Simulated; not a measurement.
# Ir4Cm2, a composed functional: a self-consistent calculation at fixed positions

Program: an electronic-structure code (development build), plane waves with its own PAW datasets. The cell matches entry 1524325 of the Crystallography Open Database, at 1.014 times its volume per atom.

## Input

Lengths are in Å, energies in eV and positions fractional. Keys for the starting density, mixing and convergence are left out.

```yaml
crystal:
  lattice:
    - [0.0, 3.79831206, 3.79831206]
    - [3.79831206, 0.0, 3.79831206]
    - [3.79831206, 3.79831206, 0.0]
  atoms:
    - { symbol: Ir, position: [0.625, 0.625, 0.625], spin: 1.0 }
    - { symbol: Ir, position: [0.125, 0.625, 0.625], spin: 1.0 }
    - { symbol: Ir, position: [0.625, 0.625, 0.125], spin: 1.0 }
    - { symbol: Ir, position: [0.625, 0.125, 0.625], spin: 1.0 }
    - { symbol: Cm, position: [0.0, 0.0, 0.0], spin: 7.0 }
    - { symbol: Cm, position: [0.25, 0.25, 0.25], spin: 7.0 }
kpoints:
  mp_grid: { grid: [3, 3, 3], shift: [0, 0, 0] }
magnetization:
  spin_polarized: true
scf:
  occupations: { method: fermi_dirac }
hamiltonian:
  pseudopotentials: { kind: paw }
  xc:
    exchange: hjs_pbesol
    correlation: pbesol
    exx: { coeff: 0.187, omega: 0.155 }
basis:
  ecutwfc: 420
```

## Result

The hybrid ran on the mesh above. Its free energy and density were then corrected to a 4×4×4 mesh, by adding the change that a PBEsol run showed between the two meshes.

- Free energy: -79370.6892 eV per cell, -13228.4482 eV per atom (its zero depends on the PAW datasets)
- Valence electrons: 104
- k-points at the start of the run: 4
- Spin: collinear
- Total spin moment of the cell: about 13.7 μB

Electrons near each atom are the smooth valence density's integral over a sphere (radii in Å: Ir 1.40, Cm 1.40). The spheres may overlap, only waves up to 11 Å⁻¹ are summed, and the values aren't ionic charges. The spin moments are the program's own, from other spheres that don't overlap.

| Atom | Electrons | Spin moment, μB |
|---|---|---|
| Ir 1 | 16.15 | -0.17 |
| Ir 2 | 16.15 | -0.17 |
| Ir 3 | 16.15 | -0.17 |
| Ir 4 | 16.15 | -0.17 |
| Cm 5 | 15.42 | 6.89 |
| Cm 6 | 15.42 | 6.89 |

Long-wave Fourier components of the smooth valence density, as its integral over the cell times exp(-iG·r), in electrons:

| h k l | d, Å | Re | Im |
|---|---|---|---|
| 0 0 1 | 4.386 | -5.61 | 5.61 |
| 0 1 0 | 4.386 | -5.61 | 5.61 |
| 1 0 0 | 4.386 | -5.61 | 5.61 |
| 1 1 1 | 4.386 | -5.61 | -5.61 |
| 0 1 -1 | 2.686 | 16.7 | 0.00 |
| 1 0 -1 | 2.686 | 16.7 | 0.00 |
| 1 1 2 | 2.686 | 16.7 | 0.00 |
| 1 2 1 | 2.686 | 16.7 | 0.00 |
| 1 -1 0 | 2.686 | 16.7 | 0.00 |
| 2 1 1 | 2.686 | 16.7 | 0.00 |
| 0 1 2 | 2.291 | 16.9 | 16.9 |
| 0 2 1 | 2.291 | 16.9 | 16.9 |
| 1 0 2 | 2.291 | 16.9 | 16.9 |
| 1 1 -1 | 2.291 | 16.9 | -16.9 |

This state isn't known to be the ground state. An open f shell has many self-consistent states, and a run often ends in a higher one.
